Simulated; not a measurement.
# NbN, a composed functional +U: a self-consistent calculation at fixed positions

Program: an electronic-structure code (development build), plane waves with its own PAW datasets. The cell is a known structure type with other elements put in, then strained and with its atoms displaced. It was generated, and needn't be a real material.

## Input

Lengths are in Å, energies in eV and positions fractional. Keys for the starting density, mixing and convergence are left out.

```yaml
crystal:
  lattice:
    - [-0.009793, 2.162437, 2.165706]
    - [2.165412, -0.003099, 2.159013]
    - [2.165104, 2.155435, -0.002791]
  atoms:
    - { symbol: Nb, position: [0.492054, 0.516002, 0.472861] }
    - { symbol: "N", position: [0.025121, 0.95687, 0.031116] }
kpoints:
  mp_grid: { grid: [7, 7, 7], shift: [0.0, 0.5, 0.0] }
magnetization:
  spin_polarized: false
scf:
  occupations: { method: fermi_dirac, width: 0.1112 }
  lower_state_search: "off"
hamiltonian:
  pseudopotentials: { kind: paw }
  xc: { exchange: { pbe: 0.71, slater: 0.29 }, correlation: vwn5 }
  hubbard:
    projectors: all-electron-ortho-atomic
    sites: [{ species: Nb, l: d, u: 1.6, j: 0.43 }]
basis:
  ecutwfc: 420
```

## Result

- Free energy: -4939.0062 eV per cell, -2469.5031 eV per atom (its zero depends on the PAW datasets)
- Energy extrapolated to zero smearing: -4938.9874 eV per cell
- Valence electrons: 18
- k-points at the start of the run: 172
- Spin: not polarised

Electrons near each atom are the smooth valence density's integral over a sphere (radii in Å: Nb 1.40, N 1.02). The spheres may overlap, only waves up to 11 Å⁻¹ are summed, and the values aren't ionic charges.

| Atom | Electrons |
|---|---|
| Nb 1 | 12.03 |
| N 2 | 5.24 |

Eigenvalues of the Hubbard occupation matrices (for one spin):

- Nb 1 4d: 0.33 0.35 0.43 0.43 0.45

Long-wave Fourier components of the smooth valence density, as its integral over the cell times exp(-iG·r), in electrons:

| h k l | d, Å | Re | Im |
|---|---|---|---|
| 1 0 0 | 2.509 | -2.56 | -0.75 |
| 0 1 0 | 2.498 | -2.59 | 1.35 |
| 0 0 1 | 2.498 | -2.49 | -1.52 |
| 1 1 1 | 2.494 | -2.47 | -0.90 |
| 0 1 1 | 2.170 | 6.77 | 0.49 |
| 1 1 0 | 2.164 | 6.73 | 0.05 |
| 1 0 1 | 2.160 | 6.46 | 0.11 |
| 1 0 -1 | 1.536 | 3.11 | -0.18 |
| 1 -1 0 | 1.535 | 2.95 | -0.23 |
| 2 1 1 | 1.530 | 2.98 | 0.02 |
| 1 2 1 | 1.529 | 3.05 | 0.27 |
| 1 1 2 | 1.528 | 2.91 | 0.19 |
| 0 1 -1 | 1.528 | 2.84 | 0.06 |
| 1 -1 -1 | 1.311 | -0.39 | -0.14 |

This state isn't known to be the ground state.
